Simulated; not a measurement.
# Ir3SbSe4, PBEsol: a self-consistent calculation at fixed positions

Program: an electronic-structure code (development build), plane waves with its own PAW datasets. The cell is a crystal's, with a point defect. It was generated, and needn't be a real material.

## Input

Lengths are in Å, energies in eV and positions fractional. Keys for the starting density, mixing and convergence are left out.

```yaml
crystal:
  lattice:
    - [-0.002076, 5.702884, 0.010195]
    - [5.626693, -0.002076, -0.022032]
    - [2.834259, 2.840246, -5.677791]
  atoms:
    - { symbol: Ir, position: [0.511032, 0.498731, 0.015901], spin: 1, spin_axis: [-0.2075, -0.13509, -0.96886] }
    - { symbol: Sb, position: [0.004393, 0.980639, 0.002493] }
    - { symbol: Se, position: [0.601889, 0.559257, 0.287665] }
    - { symbol: Ir, position: [0.40323, 0.879804, 0.769818], spin: 1, spin_axis: [-0.03375, -0.6775, -0.73474] }
    - { symbol: Se, position: [0.120101, 0.071317, 0.299717] }
    - { symbol: Se, position: [0.892092, 0.405391, 0.712327] }
    - { symbol: Ir, position: [0.77722, 0.274604, 0.493328], spin: 1, spin_axis: [0.13721, 0.83489, 0.53304] }
    - { symbol: Se, position: [0.27923, 0.743492, 0.487488] }
kpoints:
  mp_grid: { grid: [4, 4, 3], shift: [0.0, 0.0, 0.5] }
magnetization:
  noncollinear: true
  spin_orbit: false
scf:
  occupations: { method: fermi_dirac }
hamiltonian:
  pseudopotentials: { kind: paw }
  xc: pbesol
total_charge: -2
basis:
  ecutwfc: 420
```

## Result

- Free energy: -63470.9996 eV per cell, -7933.8750 eV per atom (its zero depends on the PAW datasets)
- Energy extrapolated to zero smearing: -63470.8997 eV per cell
- Valence electrons: 132
- k-points at the start of the run: 48
- Spin: spinor wavefunctions, with every site's spin moment under 0.01 μB

Electrons near each atom are the smooth valence density's integral over a sphere (radii in Å: Ir 1.40, Sb 1.40, Se 1.40). The spheres may overlap, only waves up to 11 Å⁻¹ are summed, and the values aren't ionic charges.

| Atom | Electrons |
|---|---|
| Ir 1 | 16.18 |
| Sb 2 | 13.38 |
| Se 3 | 15.78 |
| Ir 4 | 16.24 |
| Se 5 | 15.40 |
| Se 6 | 15.51 |
| Ir 7 | 16.48 |
| Se 8 | 15.47 |

Long-wave Fourier components of the smooth valence density, as its integral over the cell times exp(-iG·r), in electrons:

| h k l | d, Å | Re | Im |
|---|---|---|---|
| 0 0 1 | 5.672 | -10.6 | -2.31 |
| 1 0 0 | 5.103 | -3.85 | 0.34 |
| 1 0 1 | 5.088 | -7.88 | -0.33 |
| 0 1 1 | 5.056 | 1.54 | 6.30 |
| 0 1 0 | 5.025 | -6.26 | 2.17 |
| 1 -1 0 | 4.007 | -2.44 | -5.97 |
| 1 1 1 | 4.004 | -1.63 | -6.38 |
| 1 -1 -1 | 3.285 | 44.0 | 39.9 |
| 1 1 2 | 3.276 | 46.5 | 38.6 |
| 1 1 0 | 3.266 | 46.2 | -46.6 |
| 1 -1 1 | 3.260 | 30.5 | -45.2 |
| 1 0 -1 | 3.157 | -2.43 | -2.41 |
| 0 1 2 | 3.150 | -5.73 | 9.60 |
| 1 0 2 | 3.146 | 7.75 | -4.08 |

This state isn't known to be the ground state.
